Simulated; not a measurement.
# H4PtRb2, PBE: a self-consistent calculation at fixed positions

Program: an electronic-structure code (development build), plane waves with its own PAW datasets. The cell is a known structure type with other elements put in, at an estimated volume. It was generated, and needn't be a real material.

## Input

Lengths are in Å, energies in eV and positions fractional. Keys for the starting density, mixing and convergence are left out.

```yaml
crystal:
  lattice:
    - [-3.005905, 3.005905, 3.878587]
    - [3.005905, -3.005905, 3.878587]
    - [3.005905, 3.005905, -3.878587]
  atoms:
    - { symbol: H, position: [0.214, 0.214, 0.428] }
    - { symbol: H, position: [0.214, 0.786, 0.0] }
    - { symbol: H, position: [0.786, 0.786, 0.572] }
    - { symbol: H, position: [0.786, 0.214, 0.0] }
    - { symbol: Pt, position: [0.0, 0.0, 0.0] }
    - { symbol: Rb, position: [0.75, 0.25, 0.5] }
    - { symbol: Rb, position: [0.25, 0.75, 0.5] }
kpoints:
  mp_grid: { grid: [4, 4, 4], shift: [0.0, 0.0, 0.0] }
magnetization:
  spin_polarized: false
scf:
  occupations: { method: fermi_dirac, width: 0.0398 }
  lower_state_search: "off"
hamiltonian:
  pseudopotentials: { kind: paw }
  xc: pbe
basis:
  ecutwfc: 420
```

## Result

- Free energy: -19123.3124 eV per cell, -2731.9018 eV per atom (its zero depends on the PAW datasets)
- Energy extrapolated to zero smearing: -19123.3124 eV per cell
- Valence electrons: 40
- k-points at the start of the run: 13
- Spin: not polarised

Electrons near each atom are the smooth valence density's integral over a sphere (radii in Å: H 0.66, Pt 1.40, Rb 1.40). The spheres may overlap, only waves up to 11 Å⁻¹ are summed, and the values aren't ionic charges.

| Atom | Electrons |
|---|---|
| H 1 | 0.64 |
| H 2 | 0.64 |
| H 3 | 0.64 |
| H 4 | 0.64 |
| Pt 5 | 16.98 |
| Rb 6 | 7.47 |
| Rb 7 | 7.47 |

Long-wave Fourier components of the smooth valence density, as its integral over the cell times exp(-iG·r), in electrons:

| h k l | d, Å | Re | Im |
|---|---|---|---|
| 1 0 -1 | 4.752 | 15.5 | 0.00 |
| 0 1 0 | 4.752 | 15.5 | 0.00 |
| 0 1 -1 | 4.752 | 15.5 | 0.00 |
| 1 0 0 | 4.752 | 15.5 | 0.00 |
| 1 -1 0 | 4.251 | 2.30 | 0.00 |
| 0 0 1 | 4.251 | 2.30 | 0.00 |
| 1 1 -1 | 3.879 | 5.63 | 0.00 |
| 1 -1 -1 | 3.006 | 16.7 | 0.00 |
| 1 -1 1 | 3.006 | 16.7 | 0.00 |
| 2 0 -1 | 2.865 | 18.3 | 0.00 |
| 0 2 -1 | 2.865 | 18.3 | 0.00 |
| 1 1 0 | 2.865 | 18.3 | 0.00 |
| 1 1 -2 | 2.865 | 18.3 | 0.00 |
| 0 1 1 | 2.540 | 8.47 | 0.00 |

This state isn't known to be the ground state.
